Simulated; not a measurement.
# Se4Pr2Rb2, r2SCAN +U: a self-consistent calculation at fixed positions

Program: an electronic-structure code (development build), plane waves with its own PAW datasets. The cell is strained, with displaced atoms. It was generated, and needn't be a real material.

## Input

Lengths are in Å, energies in eV and positions fractional. Keys for the starting density, mixing and convergence are left out.

```yaml
crystal:
  lattice:
    - [6.724706, 3.773142, 0.015393]
    - [-2.2084, 3.715692, 0.047332]
    - [-2.253915, 1.311299, 7.882246]
  atoms:
    - { symbol: Se, position: [0.097541, 0.655733, 0.708673] }
    - { symbol: Se, position: [0.612228, 0.13923, 0.698451] }
    - { symbol: Se, position: [0.371387, 0.822917, 0.308022] }
    - { symbol: Se, position: [0.870542, 0.344435, 0.303475] }
    - { symbol: Pr, position: [0.233977, 0.248101, 0.499477] }
    - { symbol: Pr, position: [0.765939, 0.74897, 0.500936] }
    - { symbol: Rb, position: [0.998323, 0.00224, 0.99611] }
    - { symbol: Rb, position: [0.507275, 0.530312, 0.999876] }
kpoints:
  mp_grid: { grid: [3, 4, 3], shift: [0.0, 0.5, 0.0] }
magnetization:
  spin_polarized: false
scf:
  occupations: { method: fermi_dirac }
hamiltonian:
  pseudopotentials: { kind: paw }
  xc: r2scan
  hubbard: { projectors: atomic, sites: [{ species: Pr, l: f, u_eff: 4.36 }] }
basis:
  ecutwfc: 500
```

## Result

- Free energy: -42377.0494 eV per cell, -5297.1312 eV per atom (its zero depends on the PAW datasets)
- Energy extrapolated to zero smearing: -42377.0494 eV per cell
- Valence electrons: 108
- k-points at the start of the run: 18
- Spin: not polarised

Electrons near each atom are the smooth valence density's integral over a sphere (radii in Å: Se 1.40, Pr 1.40, Rb 1.40). The spheres may overlap, only waves up to 11 Å⁻¹ are summed, and the values aren't ionic charges.

| Atom | Electrons |
|---|---|
| Se 1 | 15.17 |
| Se 2 | 15.11 |
| Se 3 | 15.12 |
| Se 4 | 15.19 |
| Pr 5 | 10.28 |
| Pr 6 | 10.31 |
| Rb 7 | 7.48 |
| Rb 8 | 7.48 |

Eigenvalues of the Hubbard occupation matrices (for one spin):

- Pr 5 4f: 0.01 0.01 0.01 0.02 0.02 0.04 1.00
- Pr 6 4f: 0.01 0.01 0.01 0.02 0.02 0.03 1.00

Long-wave Fourier components of the smooth valence density, as its integral over the cell times exp(-iG·r), in electrons:

| h k l | d, Å | Re | Im |
|---|---|---|---|
| 0 0 1 | 7.860 | -25.8 | 0.79 |
| 1 0 0 | 7.613 | 2.96 | 1.60 |
| 1 0 -1 | 5.956 | -0.36 | -1.32 |
| 1 0 1 | 5.084 | -1.94 | 0.85 |
| 0 1 1 | 4.189 | -0.70 | 3.35 |
| 0 1 0 | 4.143 | -0.28 | 2.72 |
| 0 0 2 | 3.930 | -14.7 | 2.64 |
| 2 0 0 | 3.807 | 1.45 | 0.51 |
| 1 -1 -1 | 3.771 | -0.26 | 0.87 |
| 1 0 -2 | 3.740 | -1.89 | -0.78 |
| 1 1 0 | 3.671 | 3.66 | -0.29 |
| 2 0 -1 | 3.659 | -23.0 | -9.17 |
| 1 -1 0 | 3.607 | -23.2 | -0.04 |
| 1 1 1 | 3.577 | -24.0 | -6.06 |

This state isn't known to be the ground state.
